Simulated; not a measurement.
# Tl2Pb2, HSE06: a self-consistent calculation at fixed positions

Program: an electronic-structure code (development build), plane waves with its own PAW datasets. The cell is a known structure type with other elements put in, then strained and with its atoms displaced. It was generated, and needn't be a real material.

## Input

Lengths are in Å, energies in eV and positions fractional. Keys for the starting density, mixing and convergence are left out.

```yaml
crystal:
  lattice:
    - [4.348491, 0.025132, -0.030407]
    - [2.13872, -6.05921, 0.00842]
    - [0.034864, 0.019162, -5.002983]
  atoms:
    - { symbol: Tl, position: [0.291014, 0.247981, 0.738871] }
    - { symbol: Tl, position: [0.577087, 0.747762, 0.241234] }
    - { symbol: Pb, position: [0.15047, 0.739348, 0.776311] }
    - { symbol: Pb, position: [0.861301, 0.270187, 0.283589] }
kpoints:
  mp_grid: { grid: [3, 2, 3], shift: [0, 0, 0] }
magnetization:
  spin_polarized: false
scf:
  occupations: { method: fermi_dirac }
hamiltonian:
  pseudopotentials: { kind: paw }
  xc: hse06
basis:
  ecutwfc: 420
```

## Result

The hybrid ran on the mesh above. Its free energy and density were then corrected to a 5×3×4 mesh, by adding the change that a PBE run showed between the two meshes.

- Free energy: -46714.2555 eV per cell, -11678.5639 eV per atom (its zero depends on the PAW datasets)
- Valence electrons: 54
- k-points at the start of the run: 10
- Spin: not polarised

Electrons near each atom are the smooth valence density's integral over a sphere (radii in Å: Tl 1.40, Pb 1.40). The spheres may overlap, only waves up to 11 Å⁻¹ are summed, and the values aren't ionic charges.

| Atom | Electrons |
|---|---|
| Tl 1 | 11.27 |
| Tl 2 | 11.27 |
| Pb 3 | 11.93 |
| Pb 4 | 11.95 |

Long-wave Fourier components of the smooth valence density, as its integral over the cell times exp(-iG·r), in electrons:

| h k l | d, Å | Re | Im |
|---|---|---|---|
| 0 1 0 | 6.071 | -2.25 | 0.06 |
| 0 0 1 | 5.003 | -0.63 | 0.07 |
| 1 0 0 | 4.109 | 1.62 | -4.97 |
| 1 1 0 | 4.079 | 1.16 | -6.76 |
| 0 1 -1 | 3.875 | 1.00 | 3.76 |
| 0 1 1 | 3.846 | -0.74 | 5.26 |
| 1 0 1 | 3.200 | 22.3 | 2.58 |
| 1 1 1 | 3.177 | -18.7 | -1.45 |
| 1 0 -1 | 3.151 | -23.0 | -5.78 |
| 1 1 -1 | 3.145 | 18.9 | 4.53 |
| 0 2 0 | 3.036 | -28.7 | 0.51 |
| 1 -1 0 | 2.980 | -2.60 | 4.25 |
| 1 2 0 | 2.946 | -3.34 | 4.66 |
| 0 2 -1 | 2.604 | -2.00 | -0.25 |

This state isn't known to be the ground state.
